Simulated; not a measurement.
# CsP3Zn4, r2SCAN: a self-consistent calculation at fixed positions

Program: an electronic-structure code (development build), plane waves with its own PAW datasets. The cell matches entry 4326067 of the Crystallography Open Database, at 0.974 times its volume per atom.

## Input

Lengths are in Å, energies in eV and positions fractional. Keys for the starting density, mixing and convergence are left out.

```yaml
crystal:
  lattice:
    - [4.048878, 0.0, 0.0]
    - [0.0, 4.048878, 0.0]
    - [0.0, 0.0, 10.24048]
  atoms:
    - { symbol: Cs, position: [0.0, 0.0, 0.5] }
    - { symbol: P, position: [0.5, 0.5, 0.27771] }
    - { symbol: P, position: [0.5, 0.5, 0.72229] }
    - { symbol: P, position: [0.0, 0.0, 0.0] }
    - { symbol: Zn, position: [0.0, 0.5, 0.15339] }
    - { symbol: Zn, position: [0.5, 0.0, 0.15339] }
    - { symbol: Zn, position: [0.0, 0.5, 0.84661] }
    - { symbol: Zn, position: [0.5, 0.0, 0.84661] }
kpoints:
  mp_grid: { grid: [5, 5, 2], shift: [0.5, 0.5, 0.0] }
magnetization:
  spin_polarized: false
scf:
  occupations: { method: gaussian, width: 0.0525 }
  lower_state_search: "off"
hamiltonian:
  pseudopotentials: { kind: paw }
  xc: r2scan
basis:
  ecutwfc: 500
```

## Result

- Free energy: -21269.4833 eV per cell, -2658.6854 eV per atom (its zero depends on the PAW datasets)
- Energy extrapolated to zero smearing: -21269.4833 eV per cell
- Valence electrons: 72
- k-points at the start of the run: 12
- Spin: not polarised

Electrons near each atom are the smooth valence density's integral over a sphere (radii in Å: Cs 1.40, P 1.39, Zn 1.40). The spheres may overlap, only waves up to 11 Å⁻¹ are summed, and the values aren't ionic charges.

| Atom | Electrons |
|---|---|
| Cs 1 | 6.68 |
| P 2 | 4.60 |
| P 3 | 4.60 |
| P 4 | 4.71 |
| Zn 5 | 11.38 |
| Zn 6 | 11.38 |
| Zn 7 | 11.38 |
| Zn 8 | 11.38 |

Long-wave Fourier components of the smooth valence density, as its integral over the cell times exp(-iG·r), in electrons:

| h k l | d, Å | Re | Im |
|---|---|---|---|
| 0 0 1 | 10.241 | 21.3 | 0.00 |
| 0 0 2 | 5.120 | -11.9 | 0.00 |
| 0 1 0 | 4.049 | 1.61 | 0.00 |
| 1 0 0 | 4.049 | 1.61 | 0.00 |
| 0 1 1 | 3.765 | -0.67 | 0.00 |
| 0 1 -1 | 3.765 | -0.67 | 0.00 |
| 1 0 1 | 3.765 | -0.67 | 0.00 |
| 1 0 -1 | 3.765 | -0.67 | 0.00 |
| 0 0 3 | 3.413 | -33.9 | 0.00 |
| 0 1 2 | 3.176 | 9.23 | 0.00 |
| 0 1 -2 | 3.176 | 9.23 | 0.00 |
| 1 0 2 | 3.176 | 9.23 | 0.00 |
| 1 0 -2 | 3.176 | 9.23 | 0.00 |
| 1 1 0 | 2.863 | -25.2 | 0.00 |

This state isn't known to be the ground state.
